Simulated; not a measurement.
# Ir4Ge4Ce2, r2SCAN: a self-consistent calculation at fixed positions

Program: an electronic-structure code (development build), plane waves with its own PAW datasets. The cell is strained, with displaced atoms. It was generated, and needn't be a real material.

## Input

Lengths are in Å, energies in eV and positions fractional. Keys for the starting density, mixing and convergence are left out.

```yaml
crystal:
  lattice:
    - [4.187523, -0.102299, -0.025093]
    - [-0.102299, 4.169347, -0.044972]
    - [-0.059715, -0.10702, 9.951441]
  atoms:
    - { symbol: Ir, position: [0.013514, 0.983104, 0.003984] }
    - { symbol: Ir, position: [0.493774, 0.490184, 0.996181] }
    - { symbol: Ge, position: [0.9872, 0.500242, 0.858397] }
    - { symbol: Ge, position: [0.514026, 0.006761, 0.143959] }
    - { symbol: Ce, position: [0.991742, 0.492904, 0.260662] }
    - { symbol: Ce, position: [0.506765, 0.996388, 0.738475] }
    - { symbol: Ge, position: [0.004387, 0.979275, 0.506647] }
    - { symbol: Ge, position: [0.490619, 0.497422, 0.501115] }
    - { symbol: Ir, position: [0.984636, 0.498994, 0.631443] }
    - { symbol: Ir, position: [0.49259, 0.994843, 0.37063] }
kpoints:
  mp_grid: { grid: [4, 4, 2], shift: [0.5, 0.5, 0.5] }
magnetization:
  spin_polarized: false
scf:
  occupations: { method: fermi_dirac }
  lower_state_search: standard
hamiltonian:
  pseudopotentials: { kind: paw }
  xc: r2scan
basis:
  ecutwfc: 500
```

## Result

- Free energy: -78193.6302 eV per cell, -7819.3630 eV per atom (its zero depends on the PAW datasets)
- Energy extrapolated to zero smearing: -78193.4832 eV per cell
- Valence electrons: 148
- k-points at the start of the run: 16
- Spin: not polarised

Electrons near each atom are the smooth valence density's integral over a sphere (radii in Å: Ir 1.40, Ge 1.40, Ce 1.40). The spheres may overlap, only waves up to 11 Å⁻¹ are summed, and the values aren't ionic charges.

| Atom | Electrons |
|---|---|
| Ir 1 | 16.12 |
| Ir 2 | 16.12 |
| Ge 3 | 13.68 |
| Ge 4 | 13.65 |
| Ce 5 | 9.34 |
| Ce 6 | 9.36 |
| Ge 7 | 13.53 |
| Ge 8 | 13.52 |
| Ir 9 | 16.54 |
| Ir 10 | 16.49 |

Long-wave Fourier components of the smooth valence density, as its integral over the cell times exp(-iG·r), in electrons:

| h k l | d, Å | Re | Im |
|---|---|---|---|
| 0 0 1 | 9.949 | -1.34 | 0.65 |
| 0 0 2 | 4.975 | 28.2 | -1.18 |
| 1 0 0 | 4.184 | -0.07 | 0.66 |
| 0 1 0 | 4.165 | -0.15 | 1.57 |
| 1 0 -1 | 3.874 | 1.43 | -21.8 |
| 0 1 -1 | 3.872 | 0.25 | 21.2 |
| 1 0 1 | 3.839 | -0.88 | 22.0 |
| 0 1 1 | 3.812 | -0.70 | -23.6 |
| 0 0 3 | 3.316 | 2.43 | 1.55 |
| 0 1 -2 | 3.228 | 0.42 | 3.20 |
| 1 0 -2 | 3.222 | -1.60 | -1.00 |
| 1 0 2 | 3.182 | 1.50 | -5.10 |
| 0 1 2 | 3.159 | -0.75 | 0.30 |
| 1 -1 0 | 3.027 | -9.40 | -4.44 |

This state isn't known to be the ground state.
